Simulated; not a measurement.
# K2CaC2O6, PBE: a self-consistent calculation at fixed positions

Program: an electronic-structure code (development build), plane waves with its own PAW datasets. The cell is strained, with displaced atoms. It was generated, and needn't be a real material.

## Input

Lengths are in Å, energies in eV and positions fractional. Keys for the starting density, mixing and convergence are left out.

```yaml
crystal:
  lattice:
    - [5.329187, 0.004729, 0.00936]
    - [-2.660498, 4.585942, -0.00764]
    - [-2.65271, 1.523227, 6.020947]
  atoms:
    - { symbol: K, position: [0.198434, 0.780549, 0.630609] }
    - { symbol: K, position: [0.800377, 0.213796, 0.375559] }
    - { symbol: Ca, position: [0.989902, 0.996962, 0.000321] }
    - { symbol: C, position: [0.592444, 0.406859, 0.776241] }
    - { symbol: C, position: [0.419723, 0.593642, 0.230539] }
    - { symbol: O, position: [0.727675, 0.280474, 0.762294] }
    - { symbol: O, position: [0.726387, 0.695791, 0.762297] }
    - { symbol: O, position: [0.308679, 0.273525, 0.757019] }
    - { symbol: O, position: [0.273437, 0.733081, 0.23103] }
    - { symbol: O, position: [0.686641, 0.717581, 0.241421] }
    - { symbol: O, position: [0.26323, 0.302858, 0.237287] }
kpoints:
  mp_grid: { grid: [4, 4, 3], shift: [0.5, 0.0, 0.5] }
magnetization:
  spin_polarized: false
scf:
  occupations: { method: fermi_dirac, width: 0.0259 }
  lower_state_search: "off"
hamiltonian:
  pseudopotentials: { kind: paw }
  xc: pbe
basis:
  ecutwfc: 420
```

## Result

- Free energy: -8805.8467 eV per cell, -800.5315 eV per atom (its zero depends on the PAW datasets)
- Energy extrapolated to zero smearing: -8805.8467 eV per cell
- Valence electrons: 72
- k-points at the start of the run: 24
- Spin: not polarised

Electrons near each atom are the smooth valence density's integral over a sphere (radii in Å: K 1.40, Ca 1.40, C 1.06, O 0.95). The spheres may overlap, only waves up to 11 Å⁻¹ are summed, and the values aren't ionic charges.

| Atom | Electrons |
|---|---|
| K 1 | 7.87 |
| K 2 | 7.87 |
| Ca 3 | 8.66 |
| C 4 | 6.05 |
| C 5 | 6.01 |
| O 6 | 6.03 |
| O 7 | 5.95 |
| O 8 | 5.97 |
| O 9 | 5.93 |
| O 10 | 6.08 |
| O 11 | 5.92 |

Long-wave Fourier components of the smooth valence density, as its integral over the cell times exp(-iG·r), in electrons:

| h k l | d, Å | Re | Im |
|---|---|---|---|
| 0 0 1 | 6.027 | 1.31 | 0.20 |
| 1 0 0 | 4.471 | -0.02 | 0.49 |
| 1 -1 -1 | 4.458 | -1.44 | 0.29 |
| 0 1 0 | 4.449 | -1.52 | 0.18 |
| 1 -1 0 | 4.109 | 8.71 | 0.13 |
| 1 0 -1 | 4.104 | 8.19 | 0.13 |
| 0 1 1 | 4.089 | 8.65 | 0.14 |
| 1 0 1 | 3.232 | -2.00 | 0.14 |
| 0 1 -1 | 3.222 | -0.93 | 0.71 |
| 1 -1 -2 | 3.220 | -1.55 | 0.36 |
| 0 0 2 | 3.013 | -25.5 | -0.33 |
| 1 -1 1 | 2.849 | 24.8 | -0.13 |
| 1 0 -2 | 2.842 | 25.8 | 0.69 |
| 0 1 2 | 2.838 | 25.2 | -0.17 |

This state isn't known to be the ground state.
